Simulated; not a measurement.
# TmC2, a composed functional: a self-consistent calculation at fixed positions

Program: an electronic-structure code (development build), plane waves with its own PAW datasets. The cell is a known structure type with other elements put in, at an estimated volume. It was generated, and needn't be a real material.

## Input

Lengths are in Å, energies in eV and positions fractional. Keys for the starting density, mixing and convergence are left out.

```yaml
crystal:
  lattice:
    - [0.0, 2.567166, 2.567166]
    - [2.567166, 0.0, 2.567166]
    - [2.567166, 2.567166, 0.0]
  atoms:
    - { symbol: Tm, position: [0.0, 0.0, 0.0] }
    - { symbol: C, position: [0.25, 0.25, 0.25] }
    - { symbol: C, position: [0.75, 0.75, 0.75] }
kpoints:
  mp_grid: { grid: [6, 6, 6], shift: [0.0, 0.0, 0.0] }
magnetization:
  spin_polarized: false
scf:
  occupations: { method: gaussian, width: 0.1061 }
  lower_state_search: "off"
hamiltonian:
  pseudopotentials: { kind: paw }
  xc: { exchange: rpbe, correlation: pbe }
basis:
  ecutwfc: 420
```

## Result

- Free energy: -13422.4225 eV per cell, -4474.1408 eV per atom (its zero depends on the PAW datasets)
- Energy extrapolated to zero smearing: -13422.4130 eV per cell
- Valence electrons: 31
- k-points at the start of the run: 16
- Spin: not polarised

Electrons near each atom are the smooth valence density's integral over a sphere (radii in Å: Tm 1.40, C 1.06). The spheres may overlap, only waves up to 11 Å⁻¹ are summed, and the values aren't ionic charges.

| Atom | Electrons |
|---|---|
| Tm 1 | 21.77 |
| C 2 | 3.58 |
| C 3 | 3.58 |

Long-wave Fourier components of the smooth valence density, as its integral over the cell times exp(-iG·r), in electrons:

| h k l | d, Å | Re | Im |
|---|---|---|---|
| 0 1 0 | 2.964 | 15.6 | 0.00 |
| 1 0 0 | 2.964 | 15.6 | 0.00 |
| 1 1 1 | 2.964 | 15.6 | 0.00 |
| 0 0 1 | 2.964 | 15.6 | 0.00 |
| 0 1 1 | 2.567 | 10.4 | 0.00 |
| 1 0 1 | 2.567 | 10.4 | 0.00 |
| 1 1 0 | 2.567 | 10.4 | 0.00 |
| 1 1 2 | 1.815 | 12.1 | 0.00 |
| 1 2 1 | 1.815 | 12.1 | 0.00 |
| 1 -1 0 | 1.815 | 12.1 | 0.00 |
| 2 1 1 | 1.815 | 12.1 | 0.00 |
| 0 1 -1 | 1.815 | 12.1 | 0.00 |
| 1 0 -1 | 1.815 | 12.1 | 0.00 |
| 0 1 2 | 1.548 | 8.36 | 0.00 |

This state isn't known to be the ground state.
